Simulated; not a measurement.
# AlTiCu2, PBE: a self-consistent calculation at fixed positions

Program: an electronic-structure code (development build), plane waves with its own PAW datasets. The cell is strained, with displaced atoms. It was generated, and needn't be a real material.

## Input

Lengths are in Å, energies in eV and positions fractional. Keys for the starting density, mixing and convergence are left out.

```yaml
crystal:
  lattice:
    - [0.007551, 2.9933, 3.022142]
    - [2.984264, -0.001693, 3.031386]
    - [3.001913, 3.020194, -0.019343]
  atoms:
    - { symbol: Al, position: [0.013619, 0.991432, 0.012737] }
    - { symbol: Ti, position: [0.487446, 0.531744, 0.493956], spin: 1, spin_axis: [-0.63373, -0.3575, -0.68599] }
    - { symbol: Cu, position: [0.30251, 0.21813, 0.243268], spin: 1, spin_axis: [-0.90859, 0.33827, 0.24504] }
    - { symbol: Cu, position: [0.700176, 0.781736, 0.731711], spin: 1, spin_axis: [0.25903, 0.95698, 0.13077] }
kpoints:
  mp_grid: { grid: [5, 5, 5], shift: [0.5, 0.5, 0.5] }
magnetization:
  noncollinear: true
  spin_orbit: false
scf:
  occupations: { method: fermi_dirac }
hamiltonian:
  pseudopotentials: { kind: paw }
  xc: pbe
basis:
  ecutwfc: 420
```

## Result

- Free energy: -16288.4726 eV per cell, -4072.1181 eV per atom (its zero depends on the PAW datasets)
- Energy extrapolated to zero smearing: -16288.4448 eV per cell
- Valence electrons: 53
- k-points at the start of the run: 125
- Spin: spinor wavefunctions, with every site's spin moment under 0.01 μB

Electrons near each atom are the smooth valence density's integral over a sphere (radii in Å: Al 1.40, Ti 1.40, Cu 1.40). The spheres may overlap, only waves up to 11 Å⁻¹ are summed, and the values aren't ionic charges.

| Atom | Electrons |
|---|---|
| Al 1 | 2.37 |
| Ti 2 | 11.04 |
| Cu 3 | 18.91 |
| Cu 4 | 18.91 |

Long-wave Fourier components of the smooth valence density, as the integral over the cell of the density times exp(-iG·r), in electrons:

| h k l | d, Å | Re | Im |
|---|---|---|---|
| 0 0 1 | 3.501 | -8.38 | -0.48 |
| 0 1 0 | 3.474 | -0.91 | 1.69 |
| 1 1 1 | 3.472 | -2.34 | 0.92 |
| 1 0 0 | 3.460 | -17.0 | -0.65 |
| 1 1 0 | 3.036 | -21.2 | -0.69 |
| 1 0 1 | 3.007 | -19.5 | -1.16 |
| 0 1 1 | 2.989 | -20.9 | -3.48 |
| 0 1 -1 | 2.147 | 28.1 | -3.04 |
| 1 0 -1 | 2.134 | 27.8 | -1.77 |
| 1 1 2 | 2.129 | 28.1 | 3.25 |
| 2 1 1 | 2.127 | 26.1 | 1.31 |
| 1 2 1 | 2.127 | 28.5 | 0.27 |
| 1 -1 0 | 2.111 | 25.3 | 1.23 |
| 1 1 -1 | 1.835 | -6.22 | 0.83 |

This state isn't known to be the ground state.
